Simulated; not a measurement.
# TlNi2P2, r2SCAN: a self-consistent calculation at fixed positions

Program: an electronic-structure code (development build), plane waves with its own PAW datasets. The cell is a known structure type with other elements put in, then strained and with its atoms displaced. It was generated, and needn't be a real material.

## Input

Lengths are in Å, energies in eV and positions fractional. Keys for the starting density, mixing and convergence are left out.

```yaml
crystal:
  lattice:
    - [-0.060962, 3.935362, -0.008291]
    - [3.993504, -0.060962, 0.046619]
    - [1.909711, 1.947259, -4.646784]
  atoms:
    - { symbol: Tl, position: [0.995205, 0.997148, 0.999316] }
    - { symbol: Ni, position: [0.763741, 0.241218, 0.488947] }
    - { symbol: Ni, position: [0.263662, 0.754955, 0.502724] }
    - { symbol: P, position: [0.351981, 0.368377, 0.246528] }
    - { symbol: P, position: [0.63697, 0.628027, 0.75167] }
kpoints:
  mp_grid: { grid: [5, 5, 4], shift: [0.0, 0.0, 0.5] }
magnetization:
  spin_polarized: false
scf:
  occupations: { method: fermi_dirac, width: 0.0274 }
  lower_state_search: "off"
hamiltonian:
  pseudopotentials: { kind: paw }
  xc: r2scan
basis:
  ecutwfc: 500
```

## Result

- Free energy: -24667.9950 eV per cell, -4933.5990 eV per atom (its zero depends on the PAW datasets)
- Energy extrapolated to zero smearing: -24667.9910 eV per cell
- Valence electrons: 59
- k-points at the start of the run: 50
- Spin: not polarised

Electrons near each atom are the smooth valence density's integral over a sphere (radii in Å: Tl 1.40, Ni 1.38, P 1.39). The spheres may overlap, only waves up to 11 Å⁻¹ are summed, and the values aren't ionic charges.

| Atom | Electrons |
|---|---|
| Tl 1 | 11.37 |
| Ni 2 | 18.00 |
| Ni 3 | 17.96 |
| P 4 | 4.92 |
| P 5 | 4.85 |

Long-wave Fourier components of the smooth valence density, as its integral over the cell times exp(-iG·r), in electrons:

| h k l | d, Å | Re | Im |
|---|---|---|---|
| 0 0 1 | 4.665 | -21.9 | -0.79 |
| 0 1 0 | 3.701 | 6.22 | 0.13 |
| 0 1 1 | 3.639 | 2.08 | 0.02 |
| 1 0 1 | 3.630 | 5.66 | 0.05 |
| 1 0 0 | 3.620 | 5.22 | 0.14 |
| 1 -1 0 | 2.846 | -16.8 | 2.78 |
| 1 1 1 | 2.760 | -17.0 | 1.75 |
| 0 1 -1 | 2.482 | 7.03 | 0.08 |
| 1 -1 1 | 2.451 | 29.9 | -1.68 |
| 1 0 2 | 2.444 | 4.48 | 0.34 |
| 1 0 -1 | 2.435 | 5.79 | 0.31 |
| 0 1 2 | 2.425 | 9.75 | 0.38 |
| 1 -1 -1 | 2.409 | 29.0 | -2.97 |
| 1 1 0 | 2.390 | 28.8 | -1.56 |

This state isn't known to be the ground state.
